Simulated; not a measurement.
# GeP, r2SCAN with spin-orbit coupling: a self-consistent calculation at fixed positions

Program: an electronic-structure code (development build), plane waves with its own PAW datasets. The cell is a known structure type with other elements put in, then strained and with its atoms displaced. It was generated, and needn't be a real material.

## Input

Lengths are in Å, energies in eV and positions fractional. Keys for the starting density, mixing and convergence are left out.

```yaml
crystal:
  lattice:
    - [0.001411, 3.550583, -0.004392]
    - [3.549481, 0.001411, 0.001928]
    - [1.773945, 1.779415, -2.769259]
  atoms:
    - { symbol: Ge, position: [0.956372, 0.989036, 0.035915] }
    - { symbol: P, position: [0.402681, 0.416781, 0.179377] }
kpoints:
  mp_grid: { grid: [6, 6, 6], shift: [0.0, 0.0, 0.0] }
magnetization:
  noncollinear: true
  spin_orbit: true
scf:
  occupations: { method: fermi_dirac }
hamiltonian:
  pseudopotentials: { kind: paw_fr }
  xc: r2scan
basis:
  ecutwfc: 500
```

## Result

- Free energy: -5058.8906 eV per cell, -2529.4453 eV per atom (its zero depends on the PAW datasets)
- Energy extrapolated to zero smearing: -5058.8799 eV per cell
- Valence electrons: 19
- k-points at the start of the run: 112
- Spin: spinor wavefunctions, with every site's spin moment under 0.01 μB

Electrons near each atom are the smooth valence density's integral over a sphere (radii in Å: Ge 1.40, P 1.39). The spheres may overlap, only waves up to 11 Å⁻¹ are summed, and the values aren't ionic charges.

| Atom | Electrons |
|---|---|
| Ge 1 | 13.05 |
| P 2 | 4.66 |

Long-wave Fourier components of the smooth valence density, as the integral over the cell of the density times exp(-iG·r), in electrons:

| h k l | d, Å | Re | Im |
|---|---|---|---|
| 1 0 1 | 2.992 | 8.08 | 1.34 |
| 0 1 0 | 2.990 | 8.07 | -0.22 |
| 0 1 1 | 2.987 | 8.06 | -0.50 |
| 1 0 0 | 2.985 | 7.82 | 1.59 |
| 0 0 1 | 2.768 | 9.59 | -3.41 |
| 1 1 1 | 2.511 | 9.66 | 1.02 |
| 1 -1 0 | 2.509 | 9.53 | 1.85 |
| 1 -1 1 | 1.861 | 6.91 | -0.23 |
| 1 1 2 | 1.861 | 6.86 | -0.83 |
| 1 1 0 | 1.859 | 6.49 | 2.40 |
| 1 -1 -1 | 1.857 | 6.25 | 2.95 |
| 2 0 1 | 1.775 | 6.23 | 2.09 |
| 0 2 1 | 1.775 | 6.54 | -0.58 |
| 1 0 2 | 1.639 | 5.99 | -1.24 |

This state isn't known to be the ground state.
